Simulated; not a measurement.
# LiF6Ir, a composed functional: a self-consistent calculation at fixed positions

Program: an electronic-structure code (development build), plane waves with its own PAW datasets. The cell is a crystal's, with a point defect. It was generated, and needn't be a real material.

## Input

Lengths are in Å, energies in eV and positions fractional. Keys for the starting density, mixing and convergence are left out.

```yaml
crystal:
  lattice:
    - [2.521273, 4.362194, 0.057024]
    - [-2.530193, 4.367344, 0.02093]
    - [-2.49483, 1.497882, 4.540406]
  atoms:
    - { symbol: Li, position: [0.519367, 0.991807, 0.491275] }
    - { symbol: F, position: [0.976375, 0.054634, 0.968324] }
    - { symbol: Ir, position: [0.229324, 0.11779, 0.762598] }
    - { symbol: F, position: [0.646714, 0.450661, 0.767866] }
    - { symbol: F, position: [0.882402, 0.886189, 0.744601] }
    - { symbol: F, position: [0.709811, 0.921636, 0.215485] }
    - { symbol: F, position: [0.356966, 0.556786, 0.224341] }
    - { symbol: F, position: [0.135852, 0.113178, 0.231753] }
kpoints:
  mp_grid: { grid: [4, 5, 4], shift: [0.5, 0.0, 0.0] }
magnetization:
  spin_polarized: false
scf:
  occupations: { method: fermi_dirac }
  lower_state_search: "off"
hamiltonian:
  pseudopotentials: { kind: paw }
  xc:
    exchange: { pbe: { weight: 1.0, kappa: 1.22, mu: 0.1272 } }
    correlation: pbesol
basis:
  ecutwfc: 420
```

## Result

- Free energy: -16801.8297 eV per cell, -2100.2287 eV per atom (its zero depends on the PAW datasets)
- Energy extrapolated to zero smearing: -16801.6856 eV per cell
- Valence electrons: 62
- k-points at the start of the run: 40
- Spin: not polarised

Electrons near each atom are the smooth valence density's integral over a sphere (radii in Å: Li 1.40, F 0.96, Ir 1.40). The spheres may overlap, only waves up to 11 Å⁻¹ are summed, and the values aren't ionic charges.

| Atom | Electrons |
|---|---|
| Li 1 | 3.95 |
| F 2 | 6.73 |
| Ir 3 | 15.77 |
| F 4 | 6.55 |
| F 5 | 6.55 |
| F 6 | 6.54 |
| F 7 | 6.51 |
| F 8 | 6.52 |

Long-wave Fourier components of the smooth valence density, as the integral over the cell of the density times exp(-iG·r), in electrons:

| h k l | d, Å | Re | Im |
|---|---|---|---|
| 0 0 1 | 4.545 | 8.31 | 7.69 |
| 1 0 0 | 4.185 | 4.84 | -5.53 |
| 0 1 1 | 4.162 | 11.3 | 2.14 |
| 1 1 0 | 4.135 | 3.43 | -6.92 |
| 1 1 1 | 3.706 | 15.8 | -2.69 |
| 0 1 0 | 3.688 | 18.9 | -6.29 |
| 1 0 -1 | 3.643 | 7.43 | -4.81 |
| 1 0 1 | 2.715 | 4.00 | 4.08 |
| 0 1 2 | 2.684 | -0.02 | 2.38 |
| 1 1 -1 | 2.663 | -0.14 | -1.23 |
| 1 -1 -1 | 2.526 | -10.4 | -3.66 |
| 1 2 1 | 2.524 | -3.62 | -4.74 |
| 2 1 0 | 2.519 | -11.0 | -0.15 |
| 1 1 2 | 2.331 | 4.80 | 4.20 |

This state isn't known to be the ground state.
